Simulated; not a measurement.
# Sn3Cl3F3, r2SCANh: a self-consistent calculation at fixed positions

Program: an electronic-structure code (development build), plane waves with its own PAW datasets. The cell is a known structure type with other elements put in, at an estimated volume. It was generated, and needn't be a real material.

## Input

Lengths are in Å, energies in eV and positions fractional. Keys for the starting density, mixing and convergence are left out.

```yaml
crystal:
  lattice:
    - [3.714106, 6.433017, 0.0]
    - [-3.714106, 6.433017, 0.0]
    - [0.0, 0.0, 3.636739]
  atoms:
    - { symbol: Sn, position: [0.7349, 0.2651, 0.5] }
    - { symbol: Sn, position: [0.2651, 0.0, 0.5] }
    - { symbol: Sn, position: [0.0, 0.7349, 0.5] }
    - { symbol: Cl, position: [0.3333, 0.3334, 0.5] }
    - { symbol: Cl, position: [0.6667, 0.6666, 0.5] }
    - { symbol: F, position: [0.40225, 0.59775, 0.0] }
    - { symbol: F, position: [0.59775, 0.0, 0.0] }
    - { symbol: F, position: [0.0, 0.40225, 0.0] }
    - { symbol: Cl, position: [0.0, 0.0, 0.0] }
kpoints:
  mp_grid: { grid: [2, 2, 3], shift: [0, 0, 0] }
magnetization:
  spin_polarized: false
scf:
  occupations: { method: gaussian, width: 0.1603 }
hamiltonian:
  pseudopotentials: { kind: paw }
  xc: r2scanh
basis:
  ecutwfc: 500
```

## Result

The hybrid ran on the mesh above. Its free energy and density were then corrected to a 3×3×5 mesh, by adding the change that an r2SCAN run showed between the two meshes.

- Free energy: -23793.5249 eV per cell, -2643.7250 eV per atom (its zero depends on the PAW datasets)
- Valence electrons: 84
- k-points at the start of the run: 6
- Spin: not polarised

Electrons near each atom are the smooth valence density's integral over a sphere (radii in Å: Sn 1.40, Cl 1.28, F 0.96). The spheres may overlap, only waves up to 11 Å⁻¹ are summed, and the values aren't ionic charges.

| Atom | Electrons |
|---|---|
| Sn 1 | 11.91 |
| Sn 2 | 11.90 |
| Sn 3 | 11.91 |
| Cl 4 | 6.18 |
| Cl 5 | 6.18 |
| F 6 | 6.65 |
| F 7 | 6.65 |
| F 8 | 6.65 |
| Cl 9 | 6.43 |

Long-wave Fourier components of the smooth valence density, as its integral over the cell times exp(-iG·r), in electrons:

| h k l | d, Å | Re | Im |
|---|---|---|---|
| 0 1 0 | 6.433 | 5.15 | 0.00 |
| 1 0 0 | 6.433 | 5.16 | 0.00 |
| 1 1 0 | 6.433 | 5.16 | 0.00 |
| 1 2 0 | 3.714 | -5.30 | -7.41 |
| 1 -1 0 | 3.714 | -5.30 | -7.41 |
| 2 1 0 | 3.714 | -5.30 | 7.41 |
| 0 0 1 | 3.637 | -14.0 | 0.00 |
| 0 2 0 | 3.216 | 1.39 | 0.00 |
| 2 0 0 | 3.216 | 1.39 | 0.00 |
| 2 2 0 | 3.216 | 1.39 | 0.00 |
| 0 1 1 | 3.166 | -3.06 | 0.00 |
| 0 1 -1 | 3.166 | -3.06 | 0.00 |
| 1 0 1 | 3.166 | -3.07 | 0.00 |
| 1 0 -1 | 3.166 | -3.07 | 0.00 |

This state isn't known to be the ground state.
